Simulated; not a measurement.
# Tb3In, PBE: a self-consistent calculation at fixed positions

Program: an electronic-structure code (development build), plane waves with its own PAW datasets. The cell is a known structure type with other elements put in, then strained and with its atoms displaced. It was generated, and needn't be a real material.

## Input

Lengths are in Å, energies in eV and positions fractional. Keys for the starting density, mixing and convergence are left out.

```yaml
crystal:
  lattice:
    - [4.89216, -0.076067, 0.009833]
    - [-0.076067, 4.894681, 0.093218]
    - [0.009833, 0.093218, 4.927807]
  atoms:
    - { symbol: Tb, position: [0.000824, 0.495079, 0.520456] }
    - { symbol: Tb, position: [0.513705, 0.997815, 0.535246] }
    - { symbol: Tb, position: [0.479228, 0.495926, 0.001573] }
    - { symbol: In, position: [0.033708, 0.033452, 0.026946] }
kpoints:
  mp_grid: { grid: [4, 4, 4], shift: [0.5, 0.5, 0.0] }
magnetization:
  spin_polarized: false
scf:
  occupations: { method: fermi_dirac }
  lower_state_search: "off"
hamiltonian:
  pseudopotentials: { kind: paw }
  xc: pbe
basis:
  ecutwfc: 420
```

## Result

- Free energy: -35415.1879 eV per cell, -8853.7970 eV per atom (its zero depends on the PAW datasets)
- Energy extrapolated to zero smearing: -35413.9961 eV per cell
- Valence electrons: 70
- k-points at the start of the run: 32
- Spin: not polarised

Electrons near each atom are the smooth valence density's integral over a sphere (radii in Å: Tb 1.40, In 1.40). The spheres may overlap, only waves up to 11 Å⁻¹ are summed, and the values aren't ionic charges.

| Atom | Electrons |
|---|---|
| Tb 1 | 16.90 |
| Tb 2 | 16.90 |
| Tb 3 | 16.91 |
| In 4 | 11.52 |

Long-wave Fourier components of the smooth valence density, as its integral over the cell times exp(-iG·r), in electrons:

| h k l | d, Å | Re | Im |
|---|---|---|---|
| 0 0 1 | 4.925 | -4.56 | 3.45 |
| 1 0 0 | 4.890 | -4.96 | -2.97 |
| 0 1 0 | 4.890 | -5.13 | -2.85 |
| 0 1 1 | 3.538 | -4.71 | -2.01 |
| 1 -1 0 | 3.513 | -4.29 | 3.10 |
| 1 0 1 | 3.479 | -5.28 | -6.92 |
| 1 0 -1 | 3.462 | -4.18 | -2.00 |
| 0 1 -1 | 3.406 | -4.05 | -1.73 |
| 1 1 0 | 3.405 | -5.11 | -0.89 |
| 1 -1 -1 | 2.893 | 40.9 | 4.92 |
| 1 1 1 | 2.841 | 38.7 | -6.73 |
| 1 -1 1 | 2.828 | 39.5 | -5.48 |
| 1 1 -1 | 2.763 | 39.0 | 3.34 |
| 0 0 2 | 2.462 | 34.1 | -8.98 |

This state isn't known to be the ground state.
